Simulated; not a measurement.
# Cd3Tl3S, r2SCAN: a self-consistent calculation at fixed positions

Program: an electronic-structure code (development build), plane waves with its own PAW datasets. The system is an isolated atom, molecule or cluster in a periodic box.

## Input

Lengths are in Å, energies in eV and positions fractional. Keys for the starting density, mixing and convergence are left out.

```yaml
crystal:
  lattice:
    - [11.650646, 0.0, 0.0]
    - [0.0, 11.579299, 0.0]
    - [0.0, 0.0, 11.643028]
  atoms:
    - { symbol: Cd, position: [0.32590263, 0.394199794, 0.610161535] }
    - { symbol: Tl, position: [0.3609479, 0.442857008, 0.326115865] }
    - { symbol: S, position: [0.501462799, 0.462588743, 0.498003411] }
    - { symbol: Cd, position: [0.629788585, 0.327910694, 0.636701508] }
    - { symbol: Tl, position: [0.67409737, 0.379075799, 0.352626149] }
    - { symbol: Cd, position: [0.525503549, 0.622725044, 0.673884135] }
    - { symbol: Tl, position: [0.558070726, 0.672089306, 0.392665676] }
kpoints:
  mp_grid: { grid: [1, 1, 1], shift: [0.0, 0.0, 0.0] }
magnetization:
  spin_polarized: true
scf:
  occupations: { method: gaussian, width: 0.0465 }
hamiltonian:
  pseudopotentials: { kind: paw }
  xc: r2scan
basis:
  ecutwfc: 500
```

## Result

- Free energy: -60081.5237 eV per cell, -8583.0748 eV per atom (its zero depends on the PAW datasets)
- Energy extrapolated to zero smearing: -60081.5237 eV per cell
- Valence electrons: 105
- k-points at the start of the run: 1
- Spin: collinear
- Total spin moment of the cell: about 1.0 μB

Electrons near each atom are the smooth valence density's integral over a sphere (radii in Å: Cd 1.40, Tl 1.40, S 1.32). The spheres may overlap, only waves up to 11 Å⁻¹ are summed, and the values aren't ionic charges. The spin moments are the program's own, from other spheres that don't overlap.

| Atom | Electrons | Spin moment, μB |
|---|---|---|
| Cd 1 | 18.67 | 0.00 |
| Tl 2 | 11.22 | 0.03 |
| S 3 | 5.42 | -0.01 |
| Cd 4 | 18.64 | 0.00 |
| Tl 5 | 11.17 | 0.05 |
| Cd 6 | 18.63 | 0.00 |
| Tl 7 | 11.18 | 0.05 |

Long-wave Fourier components of the smooth valence density, as its integral over the cell times exp(-iG·r), in electrons:

| h k l | d, Å | Re | Im |
|---|---|---|---|
| 1 0 0 | 11.651 | -72.1 | 5.89 |
| 0 0 1 | 11.643 | -64.9 | 16.1 |
| 0 1 0 | 11.579 | -70.1 | -18.9 |
| 1 0 1 | 8.236 | 44.8 | -16.8 |
| 1 0 -1 | 8.236 | 43.7 | 11.0 |
| 1 1 0 | 8.213 | 47.5 | 5.10 |
| 1 -1 0 | 8.213 | 47.6 | 1.92 |
| 0 1 1 | 8.210 | 47.8 | 5.71 |
| 0 1 -1 | 8.210 | 38.3 | 21.8 |
| 1 1 1 | 6.711 | -30.5 | 2.73 |
| 1 1 -1 | 6.711 | -25.5 | -13.4 |
| 1 -1 1 | 6.711 | -30.2 | 7.81 |
| 1 -1 -1 | 6.711 | -29.8 | -7.89 |
| 2 0 0 | 5.825 | 10.3 | -14.5 |

This state isn't known to be the ground state.
